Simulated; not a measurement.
# O6Ba2Pb2, revPBE with spin-orbit coupling: a self-consistent calculation at fixed positions

Program: an electronic-structure code (development build), plane waves with its own PAW datasets. The cell is strained, with displaced atoms. It was generated, and needn't be a real material.

## Input

Lengths are in Å, energies in eV and positions fractional. Keys for the starting density, mixing and convergence are left out.

```yaml
crystal:
  lattice:
    - [0.038908, 4.082106, 4.181068]
    - [0.0768, -4.127263, 4.225598]
    - [4.071248, 0.003467, -4.184842]
  atoms:
    - { symbol: O, position: [0.72704, 0.217977, 0.987049] }
    - { symbol: O, position: [0.247589, 0.71484, 0.974184] }
    - { symbol: Ba, position: [0.29035, 0.286792, 0.04881] }
    - { symbol: Ba, position: [0.812746, 0.73431, 0.979128] }
    - { symbol: Pb, position: [0.545567, 0.018635, 0.553524] }
    - { symbol: Pb, position: [0.017022, 0.517388, 0.55748] }
    - { symbol: O, position: [0.189115, 0.186725, 0.472861] }
    - { symbol: O, position: [0.842948, 0.767727, 0.564399] }
    - { symbol: O, position: [0.285847, 0.721283, 0.547227] }
    - { symbol: O, position: [0.72437, 0.273648, 0.499774] }
kpoints:
  mp_grid: { grid: [4, 4, 4], shift: [0.5, 0.0, 0.0] }
magnetization:
  noncollinear: true
  spin_orbit: true
scf:
  occupations: { method: fermi_dirac, width: 0.0118 }
hamiltonian:
  pseudopotentials: { kind: paw_fr }
  xc: revpbe
basis:
  ecutwfc: 420
```

## Result

- Free energy: -39240.0202 eV per cell, -3924.0020 eV per atom (its zero depends on the PAW datasets)
- Energy extrapolated to zero smearing: -39240.0202 eV per cell
- Valence electrons: 84
- k-points at the start of the run: 32
- Spin: spinor wavefunctions, with every site's spin moment under 0.01 μB

Electrons near each atom are the smooth valence density's integral over a sphere (radii in Å: O 0.95, Ba 1.40, Pb 1.40). The spheres may overlap, only waves up to 11 Å⁻¹ are summed, and the values aren't ionic charges.

| Atom | Electrons |
|---|---|
| O 1 | 5.83 |
| O 2 | 5.94 |
| Ba 3 | 7.43 |
| Ba 4 | 7.52 |
| Pb 5 | 12.62 |
| Pb 6 | 13.66 |
| O 7 | 5.68 |
| O 8 | 5.89 |
| O 9 | 5.68 |
| O 10 | 5.78 |

Long-wave Fourier components of the smooth valence density, as its integral over the cell times exp(-iG·r), in electrons:

| h k l | d, Å | Re | Im |
|---|---|---|---|
| 0 1 0 | 4.847 | -1.22 | 0.46 |
| 1 0 0 | 4.783 | 3.45 | 0.98 |
| 0 1 -1 | 4.760 | 4.63 | 1.05 |
| 1 0 -1 | 4.755 | 0.99 | -2.73 |
| 1 1 -1 | 4.203 | 18.1 | 6.00 |
| 0 0 1 | 4.128 | -17.3 | 9.58 |
| 1 -1 0 | 4.104 | -19.1 | -1.71 |
| 1 1 0 | 2.972 | -9.18 | 9.16 |
| 0 2 -1 | 2.952 | -13.8 | 0.68 |
| 1 -1 -1 | 2.924 | 10.9 | 6.93 |
| 2 0 -1 | 2.921 | -12.6 | 3.73 |
| 1 1 -2 | 2.919 | -10.6 | -3.66 |
| 1 -1 1 | 2.898 | 10.5 | -6.83 |
| 1 2 -1 | 2.547 | 7.89 | 0.72 |

This state isn't known to be the ground state.
